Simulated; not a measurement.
# La2CuBrO2, PBE0: a self-consistent calculation at fixed positions

Program: an electronic-structure code (development build), plane waves with its own PAW datasets. The cell is a known structure type with other elements put in, then strained and with its atoms displaced. It was generated, and needn't be a real material.

## Input

Lengths are in Å, energies in eV and positions fractional. Keys for the starting density, mixing and convergence are left out.

```yaml
crystal:
  lattice:
    - [2.036557, 3.493676, -0.008193]
    - [-2.005272, 3.475614, -0.002766]
    - [-2.028519, 1.137568, 9.393274]
  atoms:
    - { symbol: La, position: [0.728467, 0.522168, 0.243925], spin: 0.0 }
    - { symbol: La, position: [0.25291, 0.488764, 0.767732], spin: 0.0 }
    - { symbol: Cu, position: [0.50605, 0.01255, 0.510424], spin: 1.0 }
    - { symbol: Br, position: [0.976806, 0.044654, 0.005178], spin: 0.0 }
    - { symbol: O, position: [0.418463, 0.121339, 0.312211], spin: 0.0 }
    - { symbol: O, position: [0.559808, 0.89159, 0.695373], spin: 0.0 }
kpoints:
  mp_grid: { grid: [3, 3, 1], shift: [0, 0, 0] }
magnetization:
  spin_polarized: true
scf:
  occupations: { method: cold, width: 0.0242 }
hamiltonian:
  pseudopotentials: { kind: paw }
  xc: pbe0
basis:
  ecutwfc: 420
```

## Result

The hybrid ran on the mesh above. Its free energy and density were then corrected to a 5×5×2 mesh, by adding the change that a PBE run showed between the two meshes.

- Free energy: -23057.3025 eV per cell, -3842.8837 eV per atom (its zero depends on the PAW datasets)
- Valence electrons: 60
- k-points at the start of the run: 5
- Spin: collinear
- Total spin moment of the cell: about 0.8 μB

Electrons near each atom are the smooth valence density's integral over a sphere (radii in Å: La 1.40, Cu 1.40, Br 1.40, O 0.95). The spheres may overlap, only waves up to 11 Å⁻¹ are summed, and the values aren't ionic charges. The spin moments are the program's own, from other spheres that don't overlap.

| Atom | Electrons | Spin moment, μB |
|---|---|---|
| La 1 | 8.17 | 0.07 |
| La 2 | 8.19 | 0.07 |
| Cu 3 | 19.21 | 0.09 |
| Br 4 | 6.19 | 0.03 |
| O 5 | 5.74 | 0.04 |
| O 6 | 5.79 | 0.04 |

Long-wave Fourier components of the smooth valence density, as its integral over the cell times exp(-iG·r), in electrons:

| h k l | d, Å | Re | Im |
|---|---|---|---|
| 0 0 1 | 9.392 | -14.9 | 1.05 |
| 0 0 2 | 4.696 | 0.07 | -1.14 |
| 1 0 0 | 3.481 | -21.5 | 0.46 |
| 1 1 0 | 3.459 | -21.5 | 1.05 |
| 0 1 1 | 3.457 | -20.2 | 1.62 |
| 1 0 -1 | 3.409 | 16.1 | 0.77 |
| 0 1 0 | 3.380 | 16.3 | -2.15 |
| 1 1 1 | 3.380 | 14.6 | -3.22 |
| 1 0 1 | 3.137 | 25.5 | -1.03 |
| 0 0 3 | 3.131 | -5.31 | 2.25 |
| 1 1 -1 | 3.127 | 27.1 | -0.53 |
| 0 1 2 | 3.123 | 24.7 | -4.93 |
| 1 0 -2 | 2.985 | -8.75 | -0.42 |
| 0 1 -1 | 2.962 | -9.97 | -0.56 |

This state isn't known to be the ground state.
